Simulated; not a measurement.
# Ag2Se4Ga2, a composed functional: a self-consistent calculation at fixed positions

Program: an electronic-structure code (development build), plane waves with its own PAW datasets. The cell is a known structure type with other elements put in, at an estimated volume. It was generated, and needn't be a real material.

## Input

Lengths are in Å, energies in eV and positions fractional. Keys for the starting density, mixing and convergence are left out.

```yaml
crystal:
  lattice:
    - [0.0, 6.050002, 0.0]
    - [6.050002, 0.0, 0.0]
    - [3.025001, 3.025001, -5.459832]
  atoms:
    - { symbol: Ag, position: [0.0, 0.0, 0.0] }
    - { symbol: Ag, position: [0.75, 0.25, 0.5] }
    - { symbol: Se, position: [0.375, 0.395, 0.75] }
    - { symbol: Se, position: [0.605, 0.125, 0.25] }
    - { symbol: Se, position: [0.875, 0.855, 0.75] }
    - { symbol: Se, position: [0.145, 0.625, 0.25] }
    - { symbol: Ga, position: [0.5, 0.5, 0.0] }
    - { symbol: Ga, position: [0.25, 0.75, 0.5] }
kpoints:
  mp_grid: { grid: [4, 4, 4], shift: [0.0, 0.0, 0.0] }
magnetization:
  spin_polarized: false
scf:
  occupations: { method: fermi_dirac }
  lower_state_search: "off"
hamiltonian:
  pseudopotentials: { kind: paw }
  xc: { exchange: { rpw86: 0.71, b88: 0.29 }, correlation: lda }
basis:
  ecutwfc: 420
```

## Result

- Free energy: -45189.2116 eV per cell, -5648.6514 eV per atom (its zero depends on the PAW datasets)
- Energy extrapolated to zero smearing: -45189.2064 eV per cell
- Valence electrons: 128
- k-points at the start of the run: 13
- Spin: not polarised

Electrons near each atom are the smooth valence density's integral over a sphere (radii in Å: Ag 1.40, Se 1.40, Ga 1.40). The spheres may overlap, only waves up to 11 Å⁻¹ are summed, and the values aren't ionic charges.

| Atom | Electrons |
|---|---|
| Ag 1 | 18.12 |
| Ag 2 | 18.12 |
| Se 3 | 15.14 |
| Se 4 | 15.14 |
| Se 5 | 15.14 |
| Se 6 | 15.14 |
| Ga 7 | 12.06 |
| Ga 8 | 12.06 |

Long-wave Fourier components of the smooth valence density, as its integral over the cell times exp(-iG·r), in electrons:

| h k l | d, Å | Re | Im |
|---|---|---|---|
| 0 1 0 | 5.292 | 2.78 | -2.78 |
| 0 1 1 | 5.292 | 2.78 | 2.78 |
| 1 0 0 | 5.292 | 2.78 | 2.78 |
| 1 0 1 | 5.292 | 2.78 | -2.78 |
| 1 1 0 | 3.367 | 46.5 | 46.5 |
| 1 1 2 | 3.367 | 46.5 | -46.5 |
| 1 -1 1 | 3.367 | 46.5 | 46.5 |
| 1 -1 -1 | 3.367 | 46.5 | -46.5 |
| 0 1 2 | 3.119 | 5.85 | -5.85 |
| 0 1 -1 | 3.119 | 5.85 | 5.85 |
| 1 0 2 | 3.119 | 5.85 | 5.85 |
| 1 0 -1 | 3.119 | 5.85 | -5.85 |
| 0 2 1 | 3.025 | 0.45 | 0.00 |
| 2 0 1 | 3.025 | 0.45 | 0.00 |

This state isn't known to be the ground state.
